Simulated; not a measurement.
# AlB2Fe2, PBEsol: a self-consistent calculation at fixed positions

Program: an electronic-structure code (development build), plane waves with its own PAW datasets. The cell matches entry 1530233 of the Crystallography Open Database, at 0.977 times its volume per atom.

## Input

Lengths are in Å, energies in eV and positions fractional. Keys for the starting density, mixing and convergence are left out.

```yaml
crystal:
  lattice:
    - [2.900105, 0.0, 0.0]
    - [1.450053, -5.479741, 0.0]
    - [0.0, 0.0, -2.852481]
  atoms:
    - { symbol: Al, position: [0.0, 0.0, 0.0] }
    - { symbol: B, position: [0.22, 0.56, 0.0] }
    - { symbol: B, position: [0.78, 0.44, 0.0] }
    - { symbol: Fe, position: [0.352, 0.296, 0.5] }
    - { symbol: Fe, position: [0.648, 0.704, 0.5] }
kpoints:
  mp_grid: { grid: [6, 4, 6], shift: [0.0, 0.5, 0.5] }
magnetization:
  spin_polarized: false
scf:
  occupations: { method: fermi_dirac, width: 0.0129 }
  lower_state_search: "off"
hamiltonian:
  pseudopotentials: { kind: paw }
  xc: pbesol
basis:
  ecutwfc: 420
```

## Result

- Free energy: -9729.1605 eV per cell, -1945.8321 eV per atom (its zero depends on the PAW datasets)
- Energy extrapolated to zero smearing: -9729.1587 eV per cell
- Valence electrons: 41
- k-points at the start of the run: 36
- Spin: not polarised

Electrons near each atom are the smooth valence density's integral over a sphere (radii in Å: Al 1.40, B 1.15, Fe 1.40). The spheres may overlap, only waves up to 11 Å⁻¹ are summed, and the values aren't ionic charges.

| Atom | Electrons |
|---|---|
| Al 1 | 2.49 |
| B 2 | 3.78 |
| B 3 | 3.78 |
| Fe 4 | 16.56 |
| Fe 5 | 16.56 |

Long-wave Fourier components of the smooth valence density, as its integral over the cell times exp(-iG·r), in electrons:

| h k l | d, Å | Re | Im |
|---|---|---|---|
| 0 1 0 | 5.480 | -10.7 | 0.00 |
| 0 0 1 | 2.853 | -19.3 | 0.00 |
| 1 0 0 | 2.804 | -12.3 | 0.00 |
| 1 1 0 | 2.804 | -12.3 | 0.00 |
| 0 2 0 | 2.740 | -16.0 | 0.00 |
| 0 1 1 | 2.530 | 4.05 | 0.00 |
| 0 1 -1 | 2.530 | 4.05 | 0.00 |
| 1 2 0 | 2.271 | 16.8 | 0.00 |
| 1 -1 0 | 2.271 | 16.8 | 0.00 |
| 1 0 1 | 2.000 | 10.1 | 0.00 |
| 1 0 -1 | 2.000 | 10.1 | 0.00 |
| 1 1 1 | 2.000 | 10.1 | 0.00 |
| 1 1 -1 | 2.000 | 10.1 | 0.00 |
| 0 2 1 | 1.976 | 14.5 | 0.00 |

This state isn't known to be the ground state.
